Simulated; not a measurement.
# TmSi2Ru2, PBE: a self-consistent calculation at fixed positions

Program: an electronic-structure code (development build), plane waves with its own PAW datasets. The cell is strained, with displaced atoms. It was generated, and needn't be a real material.

## Input

Lengths are in Å, energies in eV and positions fractional. Keys for the starting density, mixing and convergence are left out.

```yaml
crystal:
  lattice:
    - [-0.035393, 4.101521, 0.006078]
    - [4.198593, -0.035393, -0.040436]
    - [2.127814, 2.026117, -4.805022]
  atoms:
    - { symbol: Tm, position: [0.030477, 0.006296, 0.965557] }
    - { symbol: Si, position: [0.35666, 0.403796, 0.240398] }
    - { symbol: Si, position: [0.602477, 0.580272, 0.772475] }
    - { symbol: Ru, position: [0.744101, 0.253211, 0.49797] }
    - { symbol: Ru, position: [0.255036, 0.768383, 0.495454] }
kpoints:
  mp_grid: { grid: [5, 5, 4], shift: [0.5, 0.0, 0.5] }
magnetization:
  spin_polarized: false
scf:
  occupations: { method: fermi_dirac }
  lower_state_search: "off"
hamiltonian:
  pseudopotentials: { kind: paw }
  xc: pbe
basis:
  ecutwfc: 420
```

## Result

- Free energy: -25943.8314 eV per cell, -5188.7663 eV per atom (its zero depends on the PAW datasets)
- Energy extrapolated to zero smearing: -25943.6013 eV per cell
- Valence electrons: 63
- k-points at the start of the run: 50
- Spin: not polarised

Electrons near each atom are the smooth valence density's integral over a sphere (radii in Å: Tm 1.40, Si 1.40, Ru 1.40). The spheres may overlap, only waves up to 11 Å⁻¹ are summed, and the values aren't ionic charges.

| Atom | Electrons |
|---|---|
| Tm 1 | 20.91 |
| Si 2 | 4.01 |
| Si 3 | 3.93 |
| Ru 4 | 15.39 |
| Ru 5 | 15.36 |

Long-wave Fourier components of the smooth valence density, as the integral over the cell of the density times exp(-iG·r), in electrons:

| h k l | d, Å | Re | Im |
|---|---|---|---|
| 0 0 1 | 4.787 | -6.70 | 3.60 |
| 0 1 1 | 3.872 | 14.4 | 3.18 |
| 0 1 0 | 3.817 | 15.7 | -0.93 |
| 1 0 0 | 3.773 | 14.0 | -3.72 |
| 1 0 1 | 3.766 | 15.5 | 0.20 |
| 1 -1 0 | 2.959 | -1.55 | -3.56 |
| 1 1 1 | 2.909 | -1.29 | 0.92 |
| 0 1 2 | 2.564 | 14.6 | 5.42 |
| 1 -1 -1 | 2.534 | 29.2 | -4.28 |
| 1 0 -1 | 2.522 | 14.3 | -5.47 |
| 0 1 -1 | 2.517 | 13.2 | -3.43 |
| 1 0 2 | 2.515 | 14.0 | 3.39 |
| 1 -1 1 | 2.499 | 30.1 | 2.34 |
| 1 1 2 | 2.499 | 29.5 | 2.37 |

This state isn't known to be the ground state. Spin polarisation was switched off, and a magnetic state may lie much lower.
